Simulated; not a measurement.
# KCd4P3, PBE: a self-consistent calculation at fixed positions

Program: an electronic-structure code (development build), plane waves with its own PAW datasets. The cell matches entry 4326069 of the Crystallography Open Database, at 1.006 times its volume per atom.

## Input

Lengths are in Å, energies in eV and positions fractional. Keys for the starting density, mixing and convergence are left out.

```yaml
crystal:
  lattice:
    - [4.362036, 0.0, 0.0]
    - [-2.181018, 3.777639, 0.0]
    - [-2.181018, 1.259213, 11.817066]
  atoms:
    - { symbol: K, position: [0.5, 0.5, 0.5] }
    - { symbol: Cd, position: [0.09027, 0.90973, 0.27081] }
    - { symbol: Cd, position: [0.90973, 0.09027, 0.72919] }
    - { symbol: Cd, position: [0.30177, 0.69823, 0.90531] }
    - { symbol: Cd, position: [0.69823, 0.30177, 0.09469] }
    - { symbol: P, position: [0.22904, 0.77096, 0.68712] }
    - { symbol: P, position: [0.77096, 0.22904, 0.31288] }
    - { symbol: P, position: [0.0, 0.0, 0.0] }
kpoints:
  mp_grid: { grid: [5, 5, 2], shift: [0.0, 0.0, 0.0] }
magnetization:
  spin_polarized: false
scf:
  occupations: { method: fermi_dirac }
  lower_state_search: "off"
hamiltonian:
  pseudopotentials: { kind: paw }
  xc: pbe
basis:
  ecutwfc: 420
```

## Result

- Free energy: -36824.2833 eV per cell, -4603.0354 eV per atom (its zero depends on the PAW datasets)
- Energy extrapolated to zero smearing: -36824.2752 eV per cell
- Valence electrons: 104
- k-points at the start of the run: 18
- Spin: not polarised

Electrons near each atom are the smooth valence density's integral over a sphere (radii in Å: K 1.40, Cd 1.40, P 1.39). The spheres may overlap, only waves up to 11 Å⁻¹ are summed, and the values aren't ionic charges.

| Atom | Electrons |
|---|---|
| K 1 | 7.85 |
| Cd 2 | 18.79 |
| Cd 3 | 18.79 |
| Cd 4 | 18.72 |
| Cd 5 | 18.72 |
| P 6 | 4.52 |
| P 7 | 4.52 |
| P 8 | 4.42 |

Long-wave Fourier components of the smooth valence density, as its integral over the cell times exp(-iG·r), in electrons:

| h k l | d, Å | Re | Im |
|---|---|---|---|
| 0 0 1 | 11.817 | 19.6 | 0.00 |
| 0 0 2 | 5.909 | -15.4 | 0.00 |
| 0 0 3 | 3.939 | 7.37 | 0.00 |
| 0 1 0 | 3.756 | 13.4 | 0.00 |
| 1 0 0 | 3.756 | 13.4 | 0.00 |
| 1 -1 -1 | 3.756 | 13.4 | 0.00 |
| 0 1 1 | 3.695 | -7.83 | 0.00 |
| 1 0 -1 | 3.695 | -7.83 | 0.00 |
| 1 -1 0 | 3.695 | -7.83 | 0.00 |
| 0 1 -1 | 3.475 | 1.21 | 0.00 |
| 1 0 1 | 3.475 | 1.21 | 0.00 |
| 1 -1 -2 | 3.475 | 1.21 | 0.00 |
| 0 1 2 | 3.334 | -56.5 | 0.00 |
| 1 0 -2 | 3.334 | -56.5 | 0.00 |

This state isn't known to be the ground state.
